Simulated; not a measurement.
# Ge4Be2, r2SCAN: a self-consistent calculation at fixed positions

Program: an electronic-structure code (development build), plane waves with its own PAW datasets. The cell is a known structure type with other elements put in, at an estimated volume, with no exact symmetry. It was generated, and needn't be a real material.

## Input

Lengths are in Å, energies in eV and positions fractional. Keys for the starting density, mixing and convergence are left out.

```yaml
crystal:
  lattice:
    - [3.40692096, 0.02425576, 0.00097363]
    - [0.02425576, 3.45376528, 0.15125804]
    - [0.00199477, 0.30979757, 7.20427566]
  atoms:
    - { symbol: Ge, position: [0.009653, 0.495488, 0.329004] }
    - { symbol: Ge, position: [0.498062, 0.998815, 0.674281] }
    - { symbol: Ge, position: [0.981817, 0.985947, 0.998245] }
    - { symbol: Ge, position: [0.522744, 0.500572, 0.000803] }
    - { symbol: Be, position: [0.975275, 0.49106, 0.737611] }
    - { symbol: Be, position: [0.520151, 0.036474, 0.2697] }
kpoints:
  mp_grid: { grid: [5, 5, 3], shift: [0.5, 0.0, 0.0] }
magnetization:
  spin_polarized: false
scf:
  occupations: { method: fermi_dirac, width: 0.0275 }
  lower_state_search: "off"
hamiltonian:
  pseudopotentials: { kind: paw }
  xc: r2scan
basis:
  ecutwfc: 500
```

## Result

- Free energy: -17393.2011 eV per cell, -2898.8669 eV per atom (its zero depends on the PAW datasets)
- Energy extrapolated to zero smearing: -17393.1979 eV per cell
- Valence electrons: 60
- k-points at the start of the run: 38
- Spin: not polarised

Electrons near each atom are the smooth valence density's integral over a sphere (radii in Å: Ge 1.40, Be 1.31). The spheres may overlap, only waves up to 11 Å⁻¹ are summed, and the values aren't ionic charges.

| Atom | Electrons |
|---|---|
| Ge 1 | 12.87 |
| Ge 2 | 12.87 |
| Ge 3 | 13.47 |
| Ge 4 | 13.48 |
| Be 5 | 1.98 |
| Be 6 | 1.93 |

Long-wave Fourier components of the smooth valence density, as its integral over the cell times exp(-iG·r), in electrons:

| h k l | d, Å | Re | Im |
|---|---|---|---|
| 0 0 1 | 7.184 | 13.4 | 0.21 |
| 0 0 2 | 3.592 | 7.67 | 0.45 |
| 0 1 0 | 3.444 | -0.06 | 0.51 |
| 1 0 0 | 3.407 | 0.02 | 2.15 |
| 0 1 1 | 3.216 | -0.35 | 17.7 |
| 1 0 -1 | 3.079 | 0.34 | 18.8 |
| 1 0 1 | 3.078 | -0.56 | -13.2 |
| 0 1 -1 | 3.006 | 0.54 | -15.2 |
| 0 1 2 | 2.601 | -0.06 | -13.2 |
| 1 0 -2 | 2.472 | -0.02 | -11.9 |
| 1 0 2 | 2.471 | 0.66 | 16.8 |
| 1 1 0 | 2.439 | -0.55 | 0.61 |
| 1 -1 0 | 2.405 | -0.29 | -0.32 |
| 0 0 3 | 2.395 | 33.6 | -0.37 |

This state isn't known to be the ground state.
